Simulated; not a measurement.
# F6RhZn, r2SCAN with spin-orbit coupling: a self-consistent calculation at fixed positions

Program: an electronic-structure code (development build), plane waves with its own PAW datasets. The cell is a known structure type with other elements put in, at an estimated volume. It was generated, and needn't be a real material.

## Input

Lengths are in Å, energies in eV and positions fractional. Keys for the starting density, mixing and convergence are left out.

```yaml
crystal:
  lattice:
    - [2.444165, 4.233413, 0.0]
    - [-2.444165, 4.233413, 0.0]
    - [0.0, -2.822275, 4.506478]
  atoms:
    - { symbol: F, position: [0.244, 0.624, 0.775] }
    - { symbol: F, position: [0.907, 0.244, 0.775] }
    - { symbol: F, position: [0.624, 0.907, 0.775] }
    - { symbol: F, position: [0.756, 0.376, 0.225] }
    - { symbol: F, position: [0.093, 0.756, 0.225] }
    - { symbol: F, position: [0.376, 0.093, 0.225] }
    - { symbol: Rh, position: [0.0, 0.0, 0.0], spin: 1, spin_axis: [0.5, 0.86603, 0.0] }
    - { symbol: Zn, position: [0.5, 0.5, 0.5] }
kpoints:
  mp_grid: { grid: [5, 5, 4], shift: [0.5, 0.5, 0.5] }
magnetization:
  noncollinear: true
  spin_orbit: true
scf:
  occupations: { method: fermi_dirac }
hamiltonian:
  pseudopotentials: { kind: paw_fr }
  xc: r2scan
basis:
  ecutwfc: 500
```

## Result

- Free energy: -14588.3600 eV per cell, -1823.5450 eV per atom (its zero depends on the PAW datasets)
- Energy extrapolated to zero smearing: -14588.2945 eV per cell
- Valence electrons: 71
- k-points at the start of the run: 50
- Spin: spinor wavefunctions
- Total spin moment of the cell: about (0.5, 0.8, 0.0) μB

Electrons near each atom are the smooth valence density's integral over a sphere (radii in Å: F 0.96, Rh 1.40, Zn 1.40). The spheres may overlap, only waves up to 11 Å⁻¹ are summed, and the values aren't ionic charges. The spin moments are the program's own, under a smooth weight round each atom that overlaps its neighbours', so an atom can show some of a neighbour's spin and they needn't add up to the total.

| Atom | Electrons | Spin moment (x, y, z), μB |
|---|---|---|
| F 1 | 6.81 | 0.05, 0.09, 0.00 |
| F 2 | 6.81 | 0.05, 0.09, 0.00 |
| F 3 | 6.81 | 0.05, 0.09, 0.01 |
| F 4 | 6.81 | 0.05, 0.09, 0.00 |
| F 5 | 6.81 | 0.05, 0.09, 0.00 |
| F 6 | 6.81 | 0.05, 0.09, 0.01 |
| Rh 7 | 18.02 | 0.30, 0.52, 0.00 |
| Zn 8 | 11.40 | 0.01, 0.01, 0.00 |

Long-wave Fourier components of the smooth valence density, as its integral over the cell times exp(-iG·r), in electrons:

| h k l | d, Å | Re | Im |
|---|---|---|---|
| 0 0 1 | 4.506 | 9.37 | 0.00 |
| 0 1 0 | 4.040 | 5.06 | 0.00 |
| 1 0 0 | 4.040 | 5.06 | 0.00 |
| 1 1 -1 | 4.040 | 5.06 | 0.00 |
| 0 1 -1 | 3.588 | 24.0 | 0.00 |
| 1 0 -1 | 3.588 | 24.0 | 0.00 |
| 1 1 0 | 3.588 | 24.0 | 0.00 |
| 0 1 1 | 2.641 | 14.8 | 0.00 |
| 1 0 1 | 2.641 | 14.8 | 0.00 |
| 1 1 -2 | 2.641 | 14.8 | 0.00 |
| 1 -1 0 | 2.444 | 2.18 | 0.00 |
| 1 2 -1 | 2.444 | 2.18 | 0.00 |
| 2 1 -1 | 2.444 | 2.18 | 0.00 |
| 0 1 -2 | 2.279 | 0.14 | 0.00 |

This state isn't known to be the ground state.
